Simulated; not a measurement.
# F12Ag2Pd2, RPBE: a self-consistent calculation at fixed positions

Program: an electronic-structure code (development build), plane waves with its own PAW datasets. The cell matches entry 1509328 of the Crystallography Open Database, at 0.997 times its volume per atom.

## Input

Lengths are in Å, energies in eV and positions fractional. Keys for the starting density, mixing and convergence are left out.

```yaml
crystal:
  lattice:
    - [2.408984, 4.358456, 0.0]
    - [-5.017469, 0.0, 0.0]
    - [-2.263665, -1.275724, 9.620285]
  atoms:
    - { symbol: F, position: [0.3599, 0.9432, 0.1337] }
    - { symbol: F, position: [0.6401, 0.0568, 0.8663] }
    - { symbol: F, position: [0.0299, 0.4812, 0.364] }
    - { symbol: F, position: [0.9701, 0.5188, 0.636] }
    - { symbol: Ag, position: [0.5, 0.5, 0.5] }
    - { symbol: F, position: [0.7533, 0.8751, 0.3644] }
    - { symbol: F, position: [0.2467, 0.1249, 0.6356] }
    - { symbol: Ag, position: [0.0, 0.0, 0.0] }
    - { symbol: F, position: [0.427, 0.178, 0.3679] }
    - { symbol: F, position: [0.573, 0.822, 0.6321] }
    - { symbol: F, position: [0.9785, 0.2632, 0.1323] }
    - { symbol: F, position: [0.0215, 0.7368, 0.8677] }
    - { symbol: F, position: [0.6546, 0.5465, 0.1375] }
    - { symbol: F, position: [0.3454, 0.4535, 0.8625] }
    - { symbol: Pd, position: [0.70029, 0.21634, 0.25005] }
    - { symbol: Pd, position: [0.29971, 0.78366, 0.74995] }
kpoints:
  mp_grid: { grid: [4, 4, 2], shift: [0.0, 0.0, 0.5] }
magnetization:
  spin_polarized: false
scf:
  occupations: { method: fermi_dirac, width: 0.1387 }
  lower_state_search: "off"
hamiltonian:
  pseudopotentials: { kind: paw }
  xc: rpbe
basis:
  ecutwfc: 420
```

## Result

- Free energy: -38869.5561 eV per cell, -2429.3473 eV per atom (its zero depends on the PAW datasets)
- Energy extrapolated to zero smearing: -38869.3129 eV per cell
- Valence electrons: 158
- k-points at the start of the run: 16
- Spin: not polarised

Electrons near each atom are the smooth valence density's integral over a sphere (radii in Å: F 0.96, Ag 1.40, Pd 1.40). The spheres may overlap, only waves up to 11 Å⁻¹ are summed, and the values aren't ionic charges.

| Atom | Electrons |
|---|---|
| F 1 | 6.71 |
| F 2 | 6.71 |
| F 3 | 6.70 |
| F 4 | 6.70 |
| Ag 5 | 17.94 |
| F 6 | 6.71 |
| F 7 | 6.71 |
| Ag 8 | 17.95 |
| F 9 | 6.70 |
| F 10 | 6.70 |
| F 11 | 6.71 |
| F 12 | 6.71 |
| F 13 | 6.70 |
| F 14 | 6.70 |
| Pd 15 | 18.29 |
| Pd 16 | 18.29 |

Long-wave Fourier components of the smooth valence density, as its integral over the cell times exp(-iG·r), in electrons:

| h k l | d, Å | Re | Im |
|---|---|---|---|
| 0 0 2 | 4.810 | -6.84 | 0.00 |
| 0 1 0 | 4.348 | 6.34 | 0.00 |
| 1 0 0 | 4.321 | -9.80 | 0.00 |
| 1 -1 -1 | 4.239 | 3.42 | 0.00 |
| 0 1 1 | 4.189 | -4.87 | 0.00 |
| 1 -1 0 | 4.157 | -3.99 | 0.00 |
| 1 0 -1 | 4.151 | -3.91 | 0.00 |
| 0 1 -1 | 3.768 | 57.8 | 0.00 |
| 1 0 1 | 3.761 | 56.3 | 0.00 |
| 1 -1 -2 | 3.651 | 55.5 | 0.00 |
| 1 -1 1 | 3.498 | -4.68 | 0.00 |
| 0 1 2 | 3.478 | -5.06 | 0.00 |
| 1 0 -2 | 3.447 | 9.80 | 0.00 |
| 0 0 3 | 3.207 | 0.05 | 0.00 |

This state isn't known to be the ground state.
